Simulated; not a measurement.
# SrSnHGa, HSE06 with spin-orbit coupling: a self-consistent calculation at fixed positions

Program: an electronic-structure code (development build), plane waves with its own PAW datasets. The cell is strained, with displaced atoms. It was generated, and needn't be a real material.

## Input

Lengths are in Å, energies in eV and positions fractional. Keys for the starting density, mixing and convergence are left out.

```yaml
crystal:
  lattice:
    - [4.662056, -0.096201, 0.079408]
    - [-2.414341, 4.173044, -0.021638]
    - [0.091954, 0.024157, 5.180977]
  atoms:
    - { symbol: Sr, position: [0.990727, 0.01779, 0.019004] }
    - { symbol: Sn, position: [0.335526, 0.659008, 0.447646] }
    - { symbol: H, position: [0.663678, 0.321697, 0.939569] }
    - { symbol: Ga, position: [0.691201, 0.354219, 0.62316] }
kpoints:
  mp_grid: { grid: [3, 3, 2], shift: [0, 0, 0] }
magnetization:
  noncollinear: true
  spin_orbit: true
scf:
  occupations: { method: cold, width: 0.2605 }
hamiltonian:
  pseudopotentials: { kind: paw_fr }
  xc: hse06
basis:
  ecutwfc: 420
```

## Result

The hybrid ran on the mesh above. Its free energy and density were then corrected to a 5×5×4 mesh, by adding the change that a PBE run showed between the two meshes.

- Free energy: -13372.6062 eV per cell, -3343.1515 eV per atom (its zero depends on the PAW datasets)
- Valence electrons: 38
- k-points at the start of the run: 10
- Spin: spinor wavefunctions, with every site's spin moment under 0.01 μB

Electrons near each atom are the smooth valence density's integral over a sphere (radii in Å: Sr 1.40, Sn 1.40, H 0.66, Ga 1.40). The spheres may overlap, only waves up to 11 Å⁻¹ are summed, and the values aren't ionic charges.

| Atom | Electrons |
|---|---|
| Sr 1 | 7.93 |
| Sn 2 | 12.25 |
| H 3 | 0.67 |
| Ga 4 | 12.02 |

Long-wave Fourier components of the smooth valence density, as its integral over the cell times exp(-iG·r), in electrons:

| h k l | d, Å | Re | Im |
|---|---|---|---|
| 0 0 1 | 5.178 | -10.9 | 3.65 |
| 1 -1 0 | 4.128 | -4.43 | 0.64 |
| 0 1 0 | 4.122 | -6.21 | -1.11 |
| 1 0 0 | 3.985 | -3.39 | 2.05 |
| 1 -1 1 | 3.270 | 20.3 | -4.24 |
| 0 1 1 | 3.241 | 21.0 | -5.90 |
| 1 0 1 | 3.213 | 2.39 | -0.03 |
| 0 1 -1 | 3.209 | 5.30 | 0.47 |
| 1 -1 -1 | 3.188 | 3.05 | 1.61 |
| 1 0 -1 | 3.106 | 19.4 | 3.09 |
| 0 0 2 | 2.589 | 9.91 | -4.50 |
| 1 -2 0 | 2.410 | 18.2 | 1.02 |
| 2 -1 0 | 2.329 | 17.5 | -1.14 |
| 1 1 0 | 2.325 | 17.4 | -2.09 |

This state isn't known to be the ground state.
